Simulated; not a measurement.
# O8Fe4Mn2, r2SCAN: a self-consistent calculation at fixed positions

Program: an electronic-structure code (development build), plane waves with its own PAW datasets. The cell is strained, with displaced atoms. It was generated, and needn't be a real material.

## Input

Lengths are in Å, energies in eV and positions fractional. Keys for the starting density, mixing and convergence are left out.

```yaml
crystal:
  lattice:
    - [0.135166, 4.070154, 4.204287]
    - [4.234718, 0.101511, 4.237942]
    - [4.28704, 4.156131, 0.049189]
  atoms:
    - { symbol: O, position: [0.272307, 0.244611, 0.253239] }
    - { symbol: O, position: [0.337117, 0.705708, 0.740048] }
    - { symbol: O, position: [0.256326, 0.264563, 0.717904] }
    - { symbol: O, position: [0.735257, 0.312086, 0.710936] }
    - { symbol: O, position: [0.733478, 0.269685, 0.241948] }
    - { symbol: O, position: [0.696291, 0.777715, 0.758988] }
    - { symbol: O, position: [0.230802, 0.704319, 0.285491] }
    - { symbol: O, position: [0.710659, 0.702244, 0.3391] }
    - { symbol: Fe, position: [0.481417, 0.503261, 0.49363] }
    - { symbol: Fe, position: [0.994362, 0.495348, 0.510959] }
    - { symbol: Fe, position: [0.471541, 0.544112, 0.990993] }
    - { symbol: Fe, position: [0.48375, 0.988659, 0.514837] }
    - { symbol: Mn, position: [0.110455, 0.173672, 0.107113] }
    - { symbol: Mn, position: [0.890475, 0.870191, 0.851521] }
kpoints:
  mp_grid: { grid: [4, 4, 4], shift: [0.5, 0.5, 0.0] }
magnetization:
  spin_polarized: false
scf:
  occupations: { method: gaussian, width: 0.0202 }
  lower_state_search: "off"
hamiltonian:
  pseudopotentials: { kind: paw }
  xc: r2scan
basis:
  ecutwfc: 500
```

## Result

- Free energy: -30290.7310 eV per cell, -2163.6236 eV per atom (its zero depends on the PAW datasets)
- Energy extrapolated to zero smearing: -30290.7288 eV per cell
- Valence electrons: 142
- k-points at the start of the run: 32
- Spin: not polarised

Electrons near each atom are the smooth valence density's integral over a sphere (radii in Å: O 0.95, Fe 1.40, Mn 1.40). The spheres may overlap, only waves up to 11 Å⁻¹ are summed, and the values aren't ionic charges.

| Atom | Electrons |
|---|---|
| O 1 | 5.71 |
| O 2 | 5.93 |
| O 3 | 5.78 |
| O 4 | 5.72 |
| O 5 | 5.72 |
| O 6 | 5.76 |
| O 7 | 5.75 |
| O 8 | 5.75 |
| Fe 9 | 16.86 |
| Fe 10 | 16.71 |
| Fe 11 | 17.07 |
| Fe 12 | 16.68 |
| Mn 13 | 15.16 |
| Mn 14 | 14.38 |

Long-wave Fourier components of the smooth valence density, as the integral over the cell of the density times exp(-iG·r), in electrons:

| h k l | d, Å | Re | Im |
|---|---|---|---|
| 1 1 1 | 4.901 | 12.4 | -1.21 |
| 0 0 1 | 4.826 | -16.3 | 5.33 |
| 0 1 0 | 4.741 | -19.0 | 2.30 |
| 1 0 0 | 4.692 | -14.8 | -4.52 |
| 1 1 0 | 4.196 | -1.63 | -6.14 |
| 0 1 1 | 4.189 | -3.88 | 1.54 |
| 1 0 1 | 4.059 | 1.58 | -4.34 |
| 1 2 1 | 2.994 | -19.9 | 7.57 |
| 1 1 2 | 2.984 | -21.1 | -1.35 |
| 1 0 -1 | 2.936 | 21.5 | 0.02 |
| 2 1 1 | 2.922 | -21.8 | -4.53 |
| 0 1 -1 | 2.913 | 22.8 | -4.74 |
| 1 -1 0 | 2.851 | 19.2 | 10.9 |
| 1 2 2 | 2.567 | -25.1 | 0.11 |

This state isn't known to be the ground state. Spin polarisation was switched off, and a magnetic state may lie much lower.
